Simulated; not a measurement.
# Ti2Rh2, a composed functional +U: a self-consistent calculation at fixed positions

Program: an electronic-structure code (development build), plane waves with its own PAW datasets. The cell is a crystal's, with a point defect. It was generated, and needn't be a real material.

## Input

Lengths are in Å, energies in eV and positions fractional. Keys for the starting density, mixing and convergence are left out.

```yaml
crystal:
  lattice:
    - [3.003883, -0.004114, -3.362417]
    - [0.023549, 2.99169, 0.024673]
    - [2.988571, 0.051212, 3.34876]
  atoms:
    - { symbol: Ti, position: [0.001609, 0.999517, 0.00544] }
    - { symbol: Rh, position: [0.494117, 0.02152, 0.508142] }
    - { symbol: Rh, position: [0.991845, 0.520563, 0.503813] }
    - { symbol: Ti, position: [0.503945, 0.489916, 0.994704] }
kpoints:
  mp_grid: { grid: [4, 6, 4], shift: [0.0, 0.5, 0.0] }
magnetization:
  spin_polarized: false
scf:
  occupations: { method: fermi_dirac }
  lower_state_search: "off"
hamiltonian:
  pseudopotentials: { kind: paw }
  xc: { exchange: rpbe, correlation: lda }
  hubbard:
    projectors: atomic
    sites:
      - { species: Rh, l: d, u_eff: 1.05 }
      - { species: Ti, l: d, u_eff: 5.44 }
basis:
  ecutwfc: 420
```

## Result

- Free energy: -17963.9779 eV per cell, -4490.9945 eV per atom (its zero depends on the PAW datasets)
- Energy extrapolated to zero smearing: -17963.9192 eV per cell
- Valence electrons: 58
- k-points at the start of the run: 48
- Spin: not polarised

Electrons near each atom are the smooth valence density's integral over a sphere (radii in Å: Ti 1.40, Rh 1.40). The spheres may overlap, only waves up to 11 Å⁻¹ are summed, and the values aren't ionic charges.

| Atom | Electrons |
|---|---|
| Ti 1 | 11.09 |
| Rh 2 | 16.48 |
| Rh 3 | 16.48 |
| Ti 4 | 11.09 |

Eigenvalues of the Hubbard occupation matrices (for one spin):

- Ti 1 3d: 0.19 0.21 0.23 0.42 0.84
- Rh 2 4d: 0.87 0.87 0.89 0.93 0.93
- Rh 3 4d: 0.87 0.87 0.89 0.93 0.93
- Ti 4 3d: 0.19 0.21 0.23 0.41 0.84

Long-wave Fourier components of the smooth valence density, as its integral over the cell times exp(-iG·r), in electrons:

| h k l | d, Å | Re | Im |
|---|---|---|---|
| 1 0 0 | 4.480 | -0.01 | 0.34 |
| 0 0 1 | 4.459 | -8.74 | 1.03 |
| 1 0 -1 | 3.355 | 0.00 | 0.82 |
| 1 0 1 | 2.996 | 0.00 | -0.85 |
| 0 1 0 | 2.991 | 0.01 | -0.52 |
| 0 1 1 | 2.510 | 0.08 | -0.52 |
| 1 1 0 | 2.489 | -5.53 | 1.79 |
| 1 -1 0 | 2.487 | -5.32 | -3.80 |
| 0 1 -1 | 2.458 | -0.02 | -0.15 |
| 1 -1 -1 | 2.251 | 26.7 | 2.80 |
| 2 0 0 | 2.240 | 26.7 | 1.01 |
| 0 0 2 | 2.229 | 26.7 | -1.17 |
| 1 1 -1 | 2.215 | 26.5 | -0.61 |
| 1 1 1 | 2.134 | 25.1 | -1.69 |

This state isn't known to be the ground state.
